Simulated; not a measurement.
# Ni2NdSi2, r2SCAN: a self-consistent calculation at fixed positions

Program: an electronic-structure code (development build), plane waves with its own PAW datasets. The cell matches entry 1537828 of the Crystallography Open Database, at 0.975 times its volume per atom.

## Input

Lengths are in Å, energies in eV and positions fractional. Keys for the starting density, mixing and convergence are left out.

```yaml
crystal:
  lattice:
    - [0.0, 3.987641, 0.0]
    - [3.987641, 0.0, 0.0]
    - [1.99382, 1.99382, -4.758003]
  atoms:
    - { symbol: Ni, position: [0.75, 0.25, 0.5] }
    - { symbol: Ni, position: [0.25, 0.75, 0.5] }
    - { symbol: Nd, position: [0.0, 0.0, 0.0] }
    - { symbol: Si, position: [0.371, 0.371, 0.258] }
    - { symbol: Si, position: [0.629, 0.629, 0.742] }
kpoints:
  mp_grid: { grid: [5, 5, 4], shift: [0.5, 0.5, 0.0] }
magnetization:
  spin_polarized: false
scf:
  occupations: { method: fermi_dirac }
hamiltonian:
  pseudopotentials: { kind: paw }
  xc: r2scan
basis:
  ecutwfc: 500
```

## Result

- Free energy: -20315.3315 eV per cell, -4063.0663 eV per atom (its zero depends on the PAW datasets)
- Energy extrapolated to zero smearing: -20315.1454 eV per cell
- Valence electrons: 58
- k-points at the start of the run: 51 (the crystal's symmetry wasn't imposed)
- Spin: not polarised

Electrons near each atom are the smooth valence density's integral over a sphere (radii in Å: Ni 1.38, Nd 1.40, Si 1.40). The spheres may overlap, only waves up to 11 Å⁻¹ are summed, and the values aren't ionic charges.

| Atom | Electrons |
|---|---|
| Ni 1 | 18.03 |
| Ni 2 | 18.03 |
| Nd 3 | 11.58 |
| Si 4 | 3.76 |
| Si 5 | 3.76 |

Long-wave Fourier components of the smooth valence density, as its integral over the cell times exp(-iG·r), in electrons:

| h k l | d, Å | Re | Im |
|---|---|---|---|
| 0 0 1 | 4.758 | -22.2 | 0.00 |
| 0 1 0 | 3.678 | 5.76 | 0.00 |
| 1 0 0 | 3.678 | 5.76 | 0.00 |
| 0 1 1 | 3.678 | 5.76 | 0.00 |
| 1 0 1 | 3.678 | 5.76 | 0.00 |
| 1 -1 0 | 2.820 | -18.8 | 0.00 |
| 1 1 1 | 2.820 | -18.8 | 0.00 |
| 0 1 -1 | 2.482 | 5.68 | 0.00 |
| 1 0 -1 | 2.482 | 5.68 | 0.00 |
| 0 1 2 | 2.482 | 5.68 | 0.00 |
| 1 0 2 | 2.482 | 5.68 | 0.00 |
| 1 1 0 | 2.426 | 28.8 | 0.00 |
| 1 -1 1 | 2.426 | 28.8 | 0.00 |
| 1 -1 -1 | 2.426 | 28.8 | 0.00 |

This state isn't known to be the ground state.
